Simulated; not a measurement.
# O6Na2H6, r2SCAN: a self-consistent calculation at fixed positions

Program: an electronic-structure code (development build), plane waves with its own PAW datasets. The cell is a crystal's, with a point defect. It was generated, and needn't be a real material.

## Input

Lengths are in Å, energies in eV and positions fractional. Keys for the starting density, mixing and convergence are left out.

```yaml
crystal:
  lattice:
    - [2.971948, 1.668878, 4.708261]
    - [-3.013115, 1.690554, 4.726418]
    - [-0.001812, -3.548905, 4.78666]
  atoms:
    - { symbol: O, position: [0.587577, 0.866065, 0.299924] }
    - { symbol: O, position: [0.290496, 0.581826, 0.873233] }
    - { symbol: O, position: [0.874881, 0.292438, 0.579353] }
    - { symbol: O, position: [0.405093, 0.146313, 0.704412] }
    - { symbol: O, position: [0.708663, 0.415054, 0.132008] }
    - { symbol: O, position: [0.131268, 0.723512, 0.410673] }
    - { symbol: Na, position: [0.833896, 0.834683, 0.82918] }
    - { symbol: Na, position: [0.166658, 0.170919, 0.166405] }
    - { symbol: H, position: [0.636353, 0.943313, 0.358761] }
    - { symbol: H, position: [0.367048, 0.638915, 0.949307] }
    - { symbol: H, position: [0.945606, 0.362252, 0.649732] }
    - { symbol: H, position: [0.355206, 0.055589, 0.634217] }
    - { symbol: H, position: [0.638159, 0.358322, 0.059232] }
    - { symbol: H, position: [0.060253, 0.636771, 0.359918] }
kpoints:
  mp_grid: { grid: [4, 4, 4], shift: [0.0, 0.5, 0.0] }
magnetization:
  spin_polarized: true
scf:
  occupations: { method: fermi_dirac }
hamiltonian:
  pseudopotentials: { kind: paw }
  xc: r2scan
total_charge: 1
basis:
  ecutwfc: 500
```

## Result

- Free energy: -6475.8878 eV per cell, -462.5634 eV per atom (its zero depends on the PAW datasets)
- Energy extrapolated to zero smearing: -6475.8461 eV per cell
- Valence electrons: 59
- k-points at the start of the run: 32
- Spin: collinear
- Total spin moment of the cell: about 5.0 μB

Electrons near each atom are the smooth valence density's integral over a sphere (radii in Å: O 0.95, Na 1.40, H 0.66). The spheres may overlap, only waves up to 11 Å⁻¹ are summed, and the values aren't ionic charges. The spin moments are the program's own, from other spheres that don't overlap.

| Atom | Electrons | Spin moment, μB |
|---|---|---|
| O 1 | 5.65 | 0.22 |
| O 2 | 5.54 | 0.30 |
| O 3 | 5.53 | 0.31 |
| O 4 | 5.51 | 0.32 |
| O 5 | 5.58 | 0.26 |
| O 6 | 5.53 | 0.31 |
| Na 7 | 8.26 | 0.00 |
| Na 8 | 8.29 | 0.00 |
| H 9 | 1.31 | 0.00 |
| H 10 | 0.98 | -0.01 |
| H 11 | 0.97 | -0.01 |
| H 12 | 0.96 | -0.01 |
| H 13 | 1.10 | 0.00 |
| H 14 | 0.99 | -0.01 |

Long-wave Fourier components of the smooth valence density, as its integral over the cell times exp(-iG·r), in electrons:

| h k l | d, Å | Re | Im |
|---|---|---|---|
| 0 0 1 | 4.949 | 2.05 | -0.33 |
| 0 1 0 | 4.880 | 2.32 | -0.35 |
| 1 0 0 | 4.836 | 2.91 | -0.37 |
| 1 1 1 | 4.739 | -12.7 | 0.11 |
| 0 1 1 | 4.223 | -5.22 | -0.38 |
| 1 0 1 | 4.218 | -4.38 | -0.04 |
| 1 1 0 | 4.159 | -4.63 | -0.06 |
| 0 1 -1 | 3.021 | -1.13 | -0.04 |
| 1 0 -1 | 3.002 | -0.30 | -0.39 |
| 1 -1 0 | 2.992 | 1.01 | -0.02 |
| 1 1 2 | 2.976 | -8.76 | -0.29 |
| 1 2 1 | 2.925 | -8.97 | -0.06 |
| 2 1 1 | 2.905 | -9.54 | 0.32 |
| 1 0 2 | 2.571 | 5.25 | -0.34 |

This state isn't known to be the ground state.
